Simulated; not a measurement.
# La2F2Br2, PBE: a self-consistent calculation at fixed positions

Program: an electronic-structure code (development build), plane waves with its own PAW datasets. The cell is a known structure type with other elements put in, then strained and with its atoms displaced. It was generated, and needn't be a real material.

## Input

Lengths are in Å, energies in eV and positions fractional. Keys for the starting density, mixing and convergence are left out.

```yaml
crystal:
  lattice:
    - [4.368779, 0.023965, 0.009935]
    - [0.023965, 4.355585, 0.010222]
    - [0.016754, 0.017238, 7.294331]
  atoms:
    - { symbol: La, position: [0.240473, 0.236169, 0.215809] }
    - { symbol: La, position: [0.711123, 0.709168, 0.79026] }
    - { symbol: F, position: [0.718235, 0.21289, 0.947891] }
    - { symbol: F, position: [0.225529, 0.817582, 0.999243] }
    - { symbol: Br, position: [0.312093, 0.273817, 0.679975] }
    - { symbol: Br, position: [0.688144, 0.789351, 0.3346] }
kpoints:
  mp_grid: { grid: [4, 4, 3], shift: [0.5, 0.5, 0.5] }
magnetization:
  spin_polarized: false
scf:
  occupations: { method: fermi_dirac }
  lower_state_search: "off"
hamiltonian:
  pseudopotentials: { kind: paw }
  xc: pbe
basis:
  ecutwfc: 420
```

## Result

- Free energy: -19691.9385 eV per cell, -3281.9897 eV per atom (its zero depends on the PAW datasets)
- Energy extrapolated to zero smearing: -19691.8140 eV per cell
- Valence electrons: 50
- k-points at the start of the run: 24
- Spin: not polarised

Electrons near each atom are the smooth valence density's integral over a sphere (radii in Å: La 1.40, F 0.96, Br 1.40). The spheres may overlap, only waves up to 11 Å⁻¹ are summed, and the values aren't ionic charges.

| Atom | Electrons |
|---|---|
| La 1 | 8.21 |
| La 2 | 8.24 |
| F 3 | 6.71 |
| F 4 | 6.69 |
| Br 5 | 6.22 |
| Br 6 | 6.15 |

Long-wave Fourier components of the smooth valence density, as the integral over the cell of the density times exp(-iG·r), in electrons:

| h k l | d, Å | Re | Im |
|---|---|---|---|
| 0 0 1 | 7.294 | 11.6 | 2.38 |
| 1 0 0 | 4.369 | -5.05 | -0.26 |
| 0 1 0 | 4.355 | 3.43 | -0.69 |
| 1 0 1 | 3.755 | -4.93 | -2.56 |
| 0 1 1 | 3.747 | 1.54 | -2.99 |
| 1 0 -1 | 3.740 | 6.84 | 1.60 |
| 0 1 -1 | 3.732 | 5.09 | 2.62 |
| 0 0 2 | 3.647 | -3.34 | 4.46 |
| 1 1 0 | 3.101 | -2.96 | -0.70 |
| 1 -1 0 | 3.068 | 3.36 | -2.00 |
| 1 1 1 | 2.861 | 9.37 | 1.96 |
| 1 1 -1 | 2.847 | 11.4 | -2.44 |
| 1 -1 -1 | 2.828 | -11.6 | -2.05 |
| 1 -1 1 | 2.828 | -8.15 | -4.46 |

This state isn't known to be the ground state.
